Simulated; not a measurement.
# Ge2Au2Y2, LDA: a self-consistent calculation at fixed positions

Program: an electronic-structure code (development build), plane waves with its own PAW datasets. The cell is a known structure type with other elements put in, at an estimated volume, with no exact symmetry. It was generated, and needn't be a real material.

## Input

Lengths are in Å, energies in eV and positions fractional. Keys for the starting density, mixing and convergence are left out.

```yaml
crystal:
  lattice:
    - [2.18877003, 3.83941793, -0.0641449]
    - [-2.24198595, 3.87014235, -0.01521901]
    - [-0.08108437, -0.07593817, 7.54574293]
  atoms:
    - { symbol: Ge, position: [0.315107, 0.341315, 0.813361] }
    - { symbol: Ge, position: [0.66613, 0.618484, 0.361256] }
    - { symbol: Au, position: [0.339376, 0.326738, 0.271365] }
    - { symbol: Au, position: [0.655087, 0.657069, 0.720322] }
    - { symbol: "Y", position: [0.030277, 0.987578, 0.02082] }
    - { symbol: "Y", position: [0.963038, 0.968739, 0.521654] }
kpoints:
  mp_grid: { grid: [5, 5, 3], shift: [0.0, 0.0, 0.0] }
magnetization:
  spin_polarized: false
scf:
  occupations: { method: fermi_dirac, width: 0.1168 }
  lower_state_search: "off"
hamiltonian:
  pseudopotentials: { kind: paw }
  xc: lda
basis:
  ecutwfc: 420
```

## Result

- Free energy: -41657.2643 eV per cell, -6942.8774 eV per atom (its zero depends on the PAW datasets)
- Energy extrapolated to zero smearing: -41657.2396 eV per cell
- Valence electrons: 88
- k-points at the start of the run: 38
- Spin: not polarised

Electrons near each atom are the smooth valence density's integral over a sphere (radii in Å: Ge 1.40, Au 1.40, Y 1.40). The spheres may overlap, only waves up to 11 Å⁻¹ are summed, and the values aren't ionic charges.

| Atom | Electrons |
|---|---|
| Ge 1 | 13.05 |
| Ge 2 | 13.21 |
| Au 3 | 17.97 |
| Au 4 | 18.02 |
| Y 5 | 8.78 |
| Y 6 | 8.99 |

Long-wave Fourier components of the smooth valence density, as the integral over the cell of the density times exp(-iG·r), in electrons:

| h k l | d, Å | Re | Im |
|---|---|---|---|
| 0 0 1 | 7.543 | -8.95 | 1.95 |
| 0 1 0 | 3.864 | -15.1 | -0.70 |
| 1 1 0 | 3.854 | -8.19 | -0.34 |
| 1 0 0 | 3.817 | -12.2 | -0.58 |
| 0 0 2 | 3.772 | -23.0 | 13.7 |
| 1 1 -1 | 3.461 | -5.43 | 9.54 |
| 0 1 1 | 3.452 | -3.90 | -9.59 |
| 1 0 -1 | 3.447 | 10.2 | -12.5 |
| 0 1 -1 | 3.427 | 13.6 | -8.77 |
| 1 1 1 | 3.404 | 8.18 | 5.47 |
| 1 0 1 | 3.367 | -2.01 | -12.6 |
| 1 1 -2 | 2.724 | 23.6 | 5.74 |
| 1 0 -2 | 2.723 | 19.2 | 14.0 |
| 0 1 2 | 2.711 | 29.0 | -5.44 |

This state isn't known to be the ground state.
